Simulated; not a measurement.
# Hg2I4, r2SCAN with spin-orbit coupling: a self-consistent calculation at fixed positions

Program: an electronic-structure code (development build), plane waves with its own PAW datasets. The cell is a known structure type with other elements put in, at an estimated volume. It was generated, and needn't be a real material.

## Input

Lengths are in Å, energies in eV and positions fractional. Keys for the starting density, mixing and convergence are left out.

```yaml
crystal:
  lattice:
    - [2.505852, 3.682975, 0.0]
    - [2.505852, -3.682975, 0.0]
    - [0.0, 0.0, -13.510376]
  atoms:
    - { symbol: Hg, position: [0.1687, 0.8313, 0.5041] }
    - { symbol: Hg, position: [0.8313, 0.1687, 0.0041] }
    - { symbol: I, position: [0.9006, 0.0994, 0.6346] }
    - { symbol: I, position: [0.0994, 0.9006, 0.1346] }
    - { symbol: I, position: [0.5637, 0.4363, 0.8733] }
    - { symbol: I, position: [0.4363, 0.5637, 0.3733] }
kpoints:
  mp_grid: { grid: [4, 4, 2], shift: [0.0, 0.0, 0.5] }
magnetization:
  noncollinear: true
  spin_orbit: true
scf:
  occupations: { method: fermi_dirac }
hamiltonian:
  pseudopotentials: { kind: paw_fr }
  xc: r2scan
basis:
  ecutwfc: 500
```

## Result

- Free energy: -57672.0726 eV per cell, -9612.0121 eV per atom (its zero depends on the PAW datasets)
- Energy extrapolated to zero smearing: -57672.0726 eV per cell
- Valence electrons: 108
- k-points at the start of the run: 7
- Spin: spinor wavefunctions, with every site's spin moment under 0.01 μB

Electrons near each atom are the smooth valence density's integral over a sphere (radii in Å: Hg 1.40, I 1.40). The spheres may overlap, only waves up to 11 Å⁻¹ are summed, and the values aren't ionic charges.

| Atom | Electrons |
|---|---|
| Hg 1 | 18.53 |
| Hg 2 | 18.53 |
| I 3 | 15.08 |
| I 4 | 15.08 |
| I 5 | 15.08 |
| I 6 | 15.08 |

Long-wave Fourier components of the smooth valence density, as its integral over the cell times exp(-iG·r), in electrons:

| h k l | d, Å | Re | Im |
|---|---|---|---|
| 0 0 2 | 6.755 | 31.5 | -1.63 |
| 1 0 0 | 4.144 | 12.2 | 0.00 |
| 0 1 0 | 4.144 | 12.2 | 0.00 |
| 0 1 1 | 3.961 | 16.9 | -23.2 |
| 0 1 -1 | 3.961 | -16.9 | -23.2 |
| 1 0 1 | 3.961 | -16.9 | 23.2 |
| 1 0 -1 | 3.961 | 16.9 | 23.2 |
| 1 -1 0 | 3.683 | 8.97 | 0.00 |
| 1 -1 1 | 3.553 | -3.81 | -2.15 |
| 1 -1 -1 | 3.553 | 3.81 | -2.15 |
| 1 0 2 | 3.532 | 11.8 | -40.2 |
| 1 0 -2 | 3.532 | 11.8 | 40.2 |
| 0 1 2 | 3.532 | 11.8 | -40.2 |
| 0 1 -2 | 3.532 | 11.8 | 40.2 |

This state isn't known to be the ground state.
